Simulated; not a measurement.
# Ge2Y2Au2, PBE: a self-consistent calculation at fixed positions

Program: an electronic-structure code (development build), plane waves with its own PAW datasets. The cell is a known structure type with other elements put in, then strained and with its atoms displaced. It was generated, and needn't be a real material.

## Input

Lengths are in Å, energies in eV and positions fractional. Keys for the starting density, mixing and convergence are left out.

```yaml
crystal:
  lattice:
    - [4.111176, -0.006956, -0.049417]
    - [-2.061612, 3.543223, 0.026715]
    - [-0.094618, 0.004435, 7.775729]
  atoms:
    - { symbol: Ge, position: [0.308962, 0.629617, 0.247264] }
    - { symbol: Ge, position: [0.624094, 0.278835, 0.747248] }
    - { symbol: "Y", position: [0.034357, 0.038146, 0.997132] }
    - { symbol: "Y", position: [0.033316, 0.921283, 0.525763] }
    - { symbol: Au, position: [0.302402, 0.633503, 0.733194] }
    - { symbol: Au, position: [0.620188, 0.353103, 0.211297] }
kpoints:
  mp_grid: { grid: [5, 5, 3], shift: [0.5, 0.5, 0.0] }
magnetization:
  spin_polarized: false
scf:
  occupations: { method: fermi_dirac }
  lower_state_search: "off"
hamiltonian:
  pseudopotentials: { kind: paw }
  xc: pbe
basis:
  ecutwfc: 420
```

## Result

- Free energy: -42587.3307 eV per cell, -7097.8885 eV per atom (its zero depends on the PAW datasets)
- Energy extrapolated to zero smearing: -42587.2959 eV per cell
- Valence electrons: 88
- k-points at the start of the run: 38
- Spin: not polarised

Electrons near each atom are the smooth valence density's integral over a sphere (radii in Å: Ge 1.40, Y 1.40, Au 1.40). The spheres may overlap, only waves up to 11 Å⁻¹ are summed, and the values aren't ionic charges.

| Atom | Electrons |
|---|---|
| Ge 1 | 13.71 |
| Ge 2 | 13.69 |
| Y 3 | 9.04 |
| Y 4 | 9.08 |
| Au 5 | 18.40 |
| Au 6 | 18.43 |

Long-wave Fourier components of the smooth valence density, as the integral over the cell of the density times exp(-iG·r), in electrons:

| h k l | d, Å | Re | Im |
|---|---|---|---|
| 0 0 1 | 7.774 | 2.50 | 2.12 |
| 0 0 2 | 3.887 | -35.0 | -12.3 |
| 1 -1 0 | 3.560 | -7.45 | -4.80 |
| 1 0 0 | 3.549 | -13.2 | -8.61 |
| 0 1 0 | 3.540 | -14.5 | -1.97 |
| 1 -1 -1 | 3.263 | 6.57 | 5.32 |
| 1 0 -1 | 3.254 | -5.30 | 0.71 |
| 0 1 1 | 3.223 | -2.30 | -2.06 |
| 0 1 -1 | 3.220 | 1.45 | -12.2 |
| 1 -1 1 | 3.211 | -2.84 | -5.37 |
| 1 0 1 | 3.204 | 1.95 | 5.20 |
| 1 -1 -2 | 2.654 | 26.4 | -3.94 |
| 1 0 -2 | 2.648 | 27.1 | 0.24 |
| 0 1 2 | 2.619 | 26.2 | 6.48 |

This state isn't known to be the ground state.
